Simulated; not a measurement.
# LiBe15S16, r2SCAN: a self-consistent calculation at fixed positions

Program: an electronic-structure code (development build), plane waves with its own PAW datasets. The cell is a crystal's, with a point defect. It was generated, and needn't be a real material.

## Input

Lengths are in Å, energies in eV and positions fractional. Keys for the starting density, mixing and convergence are left out.

```yaml
crystal:
  lattice:
    - [-4.88035301, 4.88035301, 4.88035301]
    - [4.88035301, -4.88035301, 4.88035301]
    - [4.88035301, 4.88035301, -4.88035301]
  atoms:
    - { symbol: Li, position: [0.0, 0.0, 0.0] }
    - { symbol: Be, position: [0.0, 0.25, 0.75] }
    - { symbol: Be, position: [0.0, 0.5, 0.5] }
    - { symbol: Be, position: [0.0, 0.75, 0.25] }
    - { symbol: Be, position: [0.25, 0.0, 0.75] }
    - { symbol: Be, position: [0.25, 0.25, 0.5] }
    - { symbol: Be, position: [0.25, 0.5, 0.25] }
    - { symbol: Be, position: [0.25, 0.75, 0.0] }
    - { symbol: Be, position: [0.5, 0.0, 0.5] }
    - { symbol: Be, position: [0.5, 0.25, 0.25] }
    - { symbol: Be, position: [0.5, 0.5, 0.0] }
    - { symbol: Be, position: [0.5, 0.75, 0.75] }
    - { symbol: Be, position: [0.75, 0.0, 0.25] }
    - { symbol: Be, position: [0.75, 0.25, 0.0] }
    - { symbol: Be, position: [0.75, 0.5, 0.75] }
    - { symbol: Be, position: [0.75, 0.75, 0.5] }
    - { symbol: S, position: [0.251620893, 0.251620893, 0.251620893], spin: 0.25 }
    - { symbol: S, position: [0.25, 0.5, 0.0] }
    - { symbol: S, position: [0.25, 0.75, 0.75] }
    - { symbol: S, position: [0.25, 0.0, 0.5] }
    - { symbol: S, position: [0.5, 0.25, 0.0] }
    - { symbol: S, position: [0.5, 0.5, 0.75] }
    - { symbol: S, position: [0.5, 0.75, 0.5] }
    - { symbol: S, position: [0.5, 0.0, 0.25] }
    - { symbol: S, position: [0.75, 0.25, 0.75] }
    - { symbol: S, position: [0.75, 0.5, 0.5] }
    - { symbol: S, position: [0.75, 0.75, 0.25] }
    - { symbol: S, position: [0.748379107, 0.0, 0.0], spin: 0.25 }
    - { symbol: S, position: [0.0, 0.25, 0.5] }
    - { symbol: S, position: [0.0, 0.5, 0.25] }
    - { symbol: S, position: [0.0, 0.748379107, 0.0], spin: 0.25 }
    - { symbol: S, position: [0.0, 0.0, 0.748379107], spin: 0.25 }
kpoints:
  mp_grid: { grid: [3, 3, 3], shift: [0.5, 0.5, 0.5] }
magnetization:
  spin_polarized: true
scf:
  occupations: { method: fermi_dirac }
hamiltonian:
  pseudopotentials: { kind: paw }
  xc: r2scan
basis:
  ecutwfc: 500
```

## Result

- Free energy: -16135.2754 eV per cell, -504.2274 eV per atom (its zero depends on the PAW datasets)
- Energy extrapolated to zero smearing: -16135.1687 eV per cell
- Valence electrons: 129
- k-points at the start of the run: 4
- Spin: collinear, with every site's spin moment under 0.01 μB

Electrons near each atom are the smooth valence density's integral over a sphere (radii in Å: Li 1.40, Be 1.31, S 1.32). The spheres may overlap, only waves up to 11 Å⁻¹ are summed, and the values aren't ionic charges.

| Atom | Electrons |
|---|---|
| Li 1 | 4.00 |
| Be 2 | 2.34 |
| Be 3 | 2.34 |
| Be 4 | 2.34 |
| Be 5 | 2.34 |
| Be 6 | 2.34 |
| Be 7 | 2.34 |
| Be 8 | 2.34 |
| Be 9 | 2.34 |
| Be 10 | 2.34 |
| Be 11 | 2.34 |
| Be 12 | 2.34 |
| Be 13 | 2.34 |
| Be 14 | 2.34 |
| Be 15 | 2.34 |
| Be 16 | 2.34 |
| S 17 | 5.55 |
| S 18 | 5.59 |
| S 19 | 5.59 |
| S 20 | 5.59 |
| S 21 | 5.59 |
| S 22 | 5.59 |
| S 23 | 5.59 |
| S 24 | 5.59 |
| S 25 | 5.59 |
| S 26 | 5.59 |
| S 27 | 5.59 |
| S 28 | 5.55 |
| S 29 | 5.59 |
| S 30 | 5.59 |
| S 31 | 5.55 |
| S 32 | 5.55 |

Long-wave Fourier components of the smooth valence density, as its integral over the cell times exp(-iG·r), in electrons:

| h k l | d, Å | Re | Im |
|---|---|---|---|
| 0 0 1 | 6.902 | 1.09 | 0.00 |
| 0 1 0 | 6.902 | 1.09 | 0.00 |
| 0 1 -1 | 6.902 | 1.09 | 0.00 |
| 1 0 0 | 6.902 | 1.09 | 0.00 |
| 1 0 -1 | 6.902 | 1.09 | 0.00 |
| 1 -1 0 | 6.902 | 1.09 | 0.00 |
| 1 1 -1 | 4.880 | 1.02 | 0.00 |
| 1 -1 1 | 4.880 | 1.02 | 0.00 |
| 1 -1 -1 | 4.880 | 1.02 | 0.00 |
| 0 1 1 | 3.985 | 1.22 | 0.16 |
| 0 1 -2 | 3.985 | 1.22 | 0.16 |
| 0 2 -1 | 3.985 | 1.22 | -0.16 |
| 1 0 1 | 3.985 | 1.22 | 0.16 |
| 1 1 0 | 3.985 | 1.22 | 0.16 |

This state isn't known to be the ground state.
